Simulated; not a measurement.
# AlGa, r2SCAN: a self-consistent calculation at fixed positions

Program: an electronic-structure code (development build), plane waves with its own PAW datasets. The cell is a known structure type with other elements put in, at an estimated volume. It was generated, and needn't be a real material.

## Input

Lengths are in Å, energies in eV and positions fractional. Keys for the starting density, mixing and convergence are left out.

```yaml
crystal:
  lattice:
    - [0.0, 2.735296, 2.735296]
    - [2.735296, 0.0, 2.735296]
    - [2.735296, 2.735296, 0.0]
  atoms:
    - { symbol: Al, position: [0.0, 0.0, 0.0] }
    - { symbol: Ga, position: [0.25, 0.25, 0.25] }
kpoints:
  mp_grid: { grid: [6, 6, 6], shift: [0.0, 0.0, 0.0] }
magnetization:
  spin_polarized: false
scf:
  occupations: { method: fermi_dirac }
  lower_state_search: "off"
hamiltonian:
  pseudopotentials: { kind: paw }
  xc: r2scan
basis:
  ecutwfc: 500
```

## Result

- Free energy: -4329.3109 eV per cell, -2164.6555 eV per atom (its zero depends on the PAW datasets)
- Energy extrapolated to zero smearing: -4329.2884 eV per cell
- Valence electrons: 16
- k-points at the start of the run: 16
- Spin: not polarised

Electrons near each atom are the smooth valence density's integral over a sphere (radii in Å: Al 1.40, Ga 1.40). The spheres may overlap, only waves up to 11 Å⁻¹ are summed, and the values aren't ionic charges.

| Atom | Electrons |
|---|---|
| Al 1 | 2.27 |
| Ga 2 | 12.39 |

Long-wave Fourier components of the smooth valence density, as its integral over the cell times exp(-iG·r), in electrons:

| h k l | d, Å | Re | Im |
|---|---|---|---|
| 0 0 1 | 3.158 | 0.58 | -9.35 |
| 0 1 0 | 3.158 | 0.58 | -9.35 |
| 1 0 0 | 3.158 | 0.58 | -9.35 |
| 1 1 1 | 3.158 | 0.58 | 9.35 |
| 0 1 1 | 2.735 | -8.31 | 0.00 |
| 1 0 1 | 2.735 | -8.31 | 0.00 |
| 1 1 0 | 2.735 | -8.31 | 0.00 |
| 0 1 -1 | 1.934 | 6.59 | 0.00 |
| 1 0 -1 | 1.934 | 6.59 | 0.00 |
| 1 1 2 | 1.934 | 6.59 | 0.00 |
| 1 -1 0 | 1.934 | 6.59 | 0.00 |
| 1 2 1 | 1.934 | 6.59 | 0.00 |
| 2 1 1 | 1.934 | 6.59 | 0.00 |
| 0 1 2 | 1.649 | -0.17 | 5.82 |

This state isn't known to be the ground state.
